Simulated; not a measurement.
# Y8Na8S16Se, PBEsol: a self-consistent calculation at fixed positions

Program: an electronic-structure code (development build), plane waves with its own PAW datasets. The cell is a crystal's, with a point defect. It was generated, and needn't be a real material.

## Input

Lengths are in Å, energies in eV and positions fractional. Keys for the starting density, mixing and convergence are left out.

```yaml
crystal:
  lattice:
    - [4.056769, 2.324679, -6.763647]
    - [-4.047806, 7.014395, 0.019295]
    - [8.097438, 4.695945, 6.770105]
  atoms:
    - { symbol: "Y", position: [0.990522, 0.978227, 0.504005] }
    - { symbol: "Y", position: [0.004463, 0.502839, 0.46361] }
    - { symbol: "Y", position: [0.237559, 0.252812, 0.757781] }
    - { symbol: "Y", position: [0.296039, 0.711711, 0.731414] }
    - { symbol: "Y", position: [0.543586, 0.017044, 0.010754] }
    - { symbol: "Y", position: [0.520655, 0.510248, 0.9921] }
    - { symbol: "Y", position: [0.735532, 0.25063, 0.246554] }
    - { symbol: "Y", position: [0.711396, 0.750902, 0.236889] }
    - { symbol: Na, position: [0.974783, 0.007018, 0.015847] }
    - { symbol: Na, position: [0.018507, 0.480591, 0.019492] }
    - { symbol: Na, position: [0.253084, 0.254159, 0.230556] }
    - { symbol: Na, position: [0.2704, 0.751689, 0.256873] }
    - { symbol: Na, position: [0.487291, 0.007504, 0.524039] }
    - { symbol: Na, position: [0.455764, 0.515813, 0.506266] }
    - { symbol: Na, position: [0.736964, 0.20426, 0.734643] }
    - { symbol: Na, position: [0.756755, 0.734453, 0.76425] }
    - { symbol: S, position: [0.038349, 0.996673, 0.749153] }
    - { symbol: S, position: [0.989569, 0.509361, 0.747591] }
    - { symbol: S, position: [0.240336, 0.230658, 0.012739] }
    - { symbol: S, position: [0.234671, 0.76036, 0.002835] }
    - { symbol: S, position: [0.504053, 0.993194, 0.239321] }
    - { symbol: S, position: [0.528917, 0.488447, 0.227887] }
    - { symbol: S, position: [0.771253, 0.231041, 0.495007] }
    - { symbol: S, position: [0.733728, 0.746515, 0.477155] }
    - { symbol: S, position: [0.260467, 0.254709, 0.496263] }
    - { symbol: S, position: [0.239784, 0.764405, 0.487639] }
    - { symbol: S, position: [0.466751, 0.998285, 0.763327] }
    - { symbol: S, position: [0.474773, 0.491232, 0.76894] }
    - { symbol: S, position: [0.737982, 0.253452, 0.992729] }
    - { symbol: S, position: [0.728734, 0.781091, 0.982156] }
    - { symbol: S, position: [0.991226, 0.96811, 0.268961] }
    - { symbol: S, position: [0.981568, 0.485898, 0.272407] }
    - { symbol: Se, position: [0.550072, 0.724985, 0.612942] }
kpoints:
  mp_grid: { grid: [3, 3, 2], shift: [0.5, 0.5, 0.0] }
magnetization:
  spin_polarized: false
scf:
  occupations: { method: fermi_dirac }
  lower_state_search: "off"
hamiltonian:
  pseudopotentials: { kind: paw }
  xc: pbesol
basis:
  ecutwfc: 420
```

## Result

- Free energy: -61798.3289 eV per cell, -1872.6766 eV per atom (its zero depends on the PAW datasets)
- Energy extrapolated to zero smearing: -61798.3075 eV per cell
- Valence electrons: 272
- k-points at the start of the run: 10
- Spin: not polarised

Electrons near each atom are the smooth valence density's integral over a sphere (radii in Å: Y 1.40, Na 1.40, S 1.32, Se 1.40). The spheres may overlap, only waves up to 11 Å⁻¹ are summed, and the values aren't ionic charges.

| Atom | Electrons |
|---|---|
| Y 1 | 8.78 |
| Y 2 | 9.01 |
| Y 3 | 8.76 |
| Y 4 | 9.03 |
| Y 5 | 8.96 |
| Y 6 | 8.80 |
| Y 7 | 8.78 |
| Y 8 | 8.84 |
| Na 9 | 8.29 |
| Na 10 | 8.25 |
| Na 11 | 8.31 |
| Na 12 | 8.29 |
| Na 13 | 8.40 |
| Na 14 | 8.65 |
| Na 15 | 8.24 |
| Na 16 | 8.51 |
| S 17 | 5.29 |
| S 18 | 5.21 |
| S 19 | 5.27 |
| S 20 | 5.16 |
| S 21 | 5.39 |
| S 22 | 5.44 |
| S 23 | 5.30 |
| S 24 | 5.42 |
| S 25 | 5.25 |
| S 26 | 5.39 |
| S 27 | 5.36 |
| S 28 | 5.57 |
| S 29 | 5.40 |
| S 30 | 5.42 |
| S 31 | 5.27 |
| S 32 | 5.54 |
| Se 33 | 15.50 |

Long-wave Fourier components of the smooth valence density, as its integral over the cell times exp(-iG·r), in electrons:

| h k l | d, Å | Re | Im |
|---|---|---|---|
| 0 0 1 | 11.550 | -9.71 | 6.59 |
| 1 0 0 | 8.220 | -20.4 | 4.95 |
| 0 1 0 | 8.098 | -0.47 | 15.5 |
| 1 0 -1 | 6.766 | -0.34 | 15.7 |
| 0 1 1 | 6.640 | -6.89 | -15.1 |
| 1 0 1 | 6.631 | 7.32 | -8.46 |
| 0 1 -1 | 6.621 | 11.5 | -15.4 |
| 1 -1 0 | 5.780 | 6.67 | 23.0 |
| 0 0 2 | 5.775 | 1.68 | -16.3 |
| 1 1 0 | 5.759 | -2.53 | -11.0 |
| 1 -1 -1 | 5.204 | 10.6 | -15.3 |
| 1 1 -1 | 5.180 | -8.42 | 9.28 |
| 1 -1 1 | 5.133 | -9.79 | -0.25 |
| 1 1 1 | 5.128 | 4.59 | 9.56 |

This state isn't known to be the ground state.
